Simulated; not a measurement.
# Nb2S2C, PBE: a self-consistent calculation at fixed positions

Program: an electronic-structure code (development build), plane waves with its own PAW datasets. The cell matches entry 1532142 of the Crystallography Open Database, at 1.029 times its volume per atom.

## Input

Lengths are in Å, energies in eV and positions fractional. Keys for the starting density, mixing and convergence are left out.

```yaml
crystal:
  lattice:
    - [3.299884, 0.0, 0.0]
    - [-1.649942, 2.857786, 0.0]
    - [0.0, 0.0, 8.627749]
  atoms:
    - { symbol: Nb, position: [0.3333, 0.6667, 0.141] }
    - { symbol: Nb, position: [0.6667, 0.3333, 0.859] }
    - { symbol: S, position: [0.3333, 0.6667, 0.667] }
    - { symbol: S, position: [0.6667, 0.3333, 0.333] }
    - { symbol: C, position: [0.0, 0.0, 0.0] }
kpoints:
  mp_grid: { grid: [6, 6, 2], shift: [0.0, 0.0, 0.5] }
magnetization:
  spin_polarized: false
scf:
  occupations: { method: fermi_dirac, width: 0.0317 }
  lower_state_search: "off"
hamiltonian:
  pseudopotentials: { kind: paw }
  xc: pbe
basis:
  ecutwfc: 420
```

## Result

- Free energy: -11164.1081 eV per cell, -2232.8216 eV per atom (its zero depends on the PAW datasets)
- Energy extrapolated to zero smearing: -11164.1038 eV per cell
- Valence electrons: 42
- k-points at the start of the run: 21
- Spin: not polarised

Electrons near each atom are the smooth valence density's integral over a sphere (radii in Å: Nb 1.40, S 1.32, C 1.06). The spheres may overlap, only waves up to 11 Å⁻¹ are summed, and the values aren't ionic charges.

| Atom | Electrons |
|---|---|
| Nb 1 | 11.49 |
| Nb 2 | 11.49 |
| S 3 | 5.36 |
| S 4 | 5.36 |
| C 5 | 3.92 |

Long-wave Fourier components of the smooth valence density, as its integral over the cell times exp(-iG·r), in electrons:

| h k l | d, Å | Re | Im |
|---|---|---|---|
| 0 0 1 | 8.628 | 13.3 | 0.00 |
| 0 0 2 | 4.314 | -4.56 | 0.00 |
| 0 0 3 | 2.876 | -4.20 | 0.00 |
| 0 1 0 | 2.858 | -6.52 | 0.00 |
| 1 0 0 | 2.858 | -6.52 | 0.00 |
| 1 -1 0 | 2.858 | -6.53 | 0.00 |
| 0 1 1 | 2.713 | 4.14 | 0.00 |
| 0 1 -1 | 2.713 | -5.36 | 0.00 |
| 1 0 1 | 2.713 | -5.36 | 0.00 |
| 1 0 -1 | 2.713 | 4.14 | 0.00 |
| 1 -1 1 | 2.713 | 4.14 | 0.00 |
| 1 -1 -1 | 2.713 | -5.36 | 0.00 |
| 0 1 2 | 2.382 | 14.3 | 0.00 |
| 0 1 -2 | 2.382 | -7.21 | 0.00 |

This state isn't known to be the ground state.
